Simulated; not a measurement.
# Ga4Li4S8, a composed functional: a self-consistent calculation at fixed positions

Program: an electronic-structure code (development build), plane waves with its own PAW datasets. The cell is strained, with displaced atoms. It was generated, and needn't be a real material.

## Input

Lengths are in Å, energies in eV and positions fractional. Keys for the starting density, mixing and convergence are left out.

```yaml
crystal:
  lattice:
    - [6.277701, 0.011767, -0.085022]
    - [0.014206, 7.697946, -0.113689]
    - [-0.081161, -0.089898, 6.003529]
  atoms:
    - { symbol: Ga, position: [0.079736, 0.873661, 0.615828] }
    - { symbol: Ga, position: [0.938793, 0.130256, 0.132155] }
    - { symbol: Ga, position: [0.423021, 0.374449, 0.12647] }
    - { symbol: Ga, position: [0.572802, 0.617694, 0.62504] }
    - { symbol: Li, position: [0.421615, 0.882177, 0.101513] }
    - { symbol: Li, position: [0.588542, 0.120674, 0.617667] }
    - { symbol: Li, position: [0.0825, 0.376236, 0.619553] }
    - { symbol: Li, position: [0.916707, 0.619282, 0.112081] }
    - { symbol: S, position: [0.071427, 0.888812, 0.993582] }
    - { symbol: S, position: [0.934853, 0.114247, 0.480828] }
    - { symbol: S, position: [0.439423, 0.384949, 0.480432] }
    - { symbol: S, position: [0.56294, 0.618002, 0.985081] }
    - { symbol: S, position: [0.906802, 0.635355, 0.511171] }
    - { symbol: S, position: [0.090099, 0.358772, 0.999431] }
    - { symbol: S, position: [0.601756, 0.129073, 0.014544] }
    - { symbol: S, position: [0.406808, 0.866248, 0.51241] }
kpoints:
  mp_grid: { grid: [3, 3, 3], shift: [0.0, 0.5, 0.5] }
magnetization:
  spin_polarized: false
scf:
  occupations: { method: cold, width: 0.1341 }
  lower_state_search: "off"
hamiltonian:
  pseudopotentials: { kind: paw }
  xc: { exchange: r2scan, correlation: pbesol }
basis:
  ecutwfc: 500
```

## Result

- Free energy: -23291.9138 eV per cell, -1455.7446 eV per atom (its zero depends on the PAW datasets)
- Energy extrapolated to zero smearing: -23291.9138 eV per cell
- Valence electrons: 112
- k-points at the start of the run: 14
- Spin: not polarised

Electrons near each atom are the smooth valence density's integral over a sphere (radii in Å: Ga 1.40, Li 1.40, S 1.32). The spheres may overlap, only waves up to 11 Å⁻¹ are summed, and the values aren't ionic charges.

| Atom | Electrons |
|---|---|
| Ga 1 | 12.59 |
| Ga 2 | 12.80 |
| Ga 3 | 12.57 |
| Ga 4 | 12.65 |
| Li 5 | 3.15 |
| Li 6 | 3.07 |
| Li 7 | 3.09 |
| Li 8 | 3.02 |
| S 9 | 5.57 |
| S 10 | 5.66 |
| S 11 | 5.69 |
| S 12 | 5.58 |
| S 13 | 5.56 |
| S 14 | 5.61 |
| S 15 | 5.55 |
| S 16 | 5.56 |

Long-wave Fourier components of the smooth valence density, as the integral over the cell of the density times exp(-iG·r), in electrons:

| h k l | d, Å | Re | Im |
|---|---|---|---|
| 0 1 0 | 7.695 | -0.09 | -0.72 |
| 1 0 0 | 6.276 | 0.31 | -1.14 |
| 0 0 1 | 6.000 | -0.56 | -0.87 |
| 1 1 0 | 4.871 | 24.4 | -1.75 |
| 1 -1 0 | 4.856 | 24.2 | -0.09 |
| 0 1 -1 | 4.801 | 19.4 | -17.5 |
| 0 1 1 | 4.665 | -19.2 | -19.3 |
| 1 0 -1 | 4.396 | 0.10 | 0.62 |
| 1 0 1 | 4.280 | -0.40 | -1.44 |
| 1 1 -1 | 3.857 | -9.43 | 7.02 |
| 0 2 0 | 3.848 | 0.61 | -0.06 |
| 1 -1 -1 | 3.779 | -7.47 | 9.83 |
| 1 -1 1 | 3.771 | 7.60 | 7.38 |
| 1 1 1 | 3.710 | 5.96 | 5.99 |

This state isn't known to be the ground state.
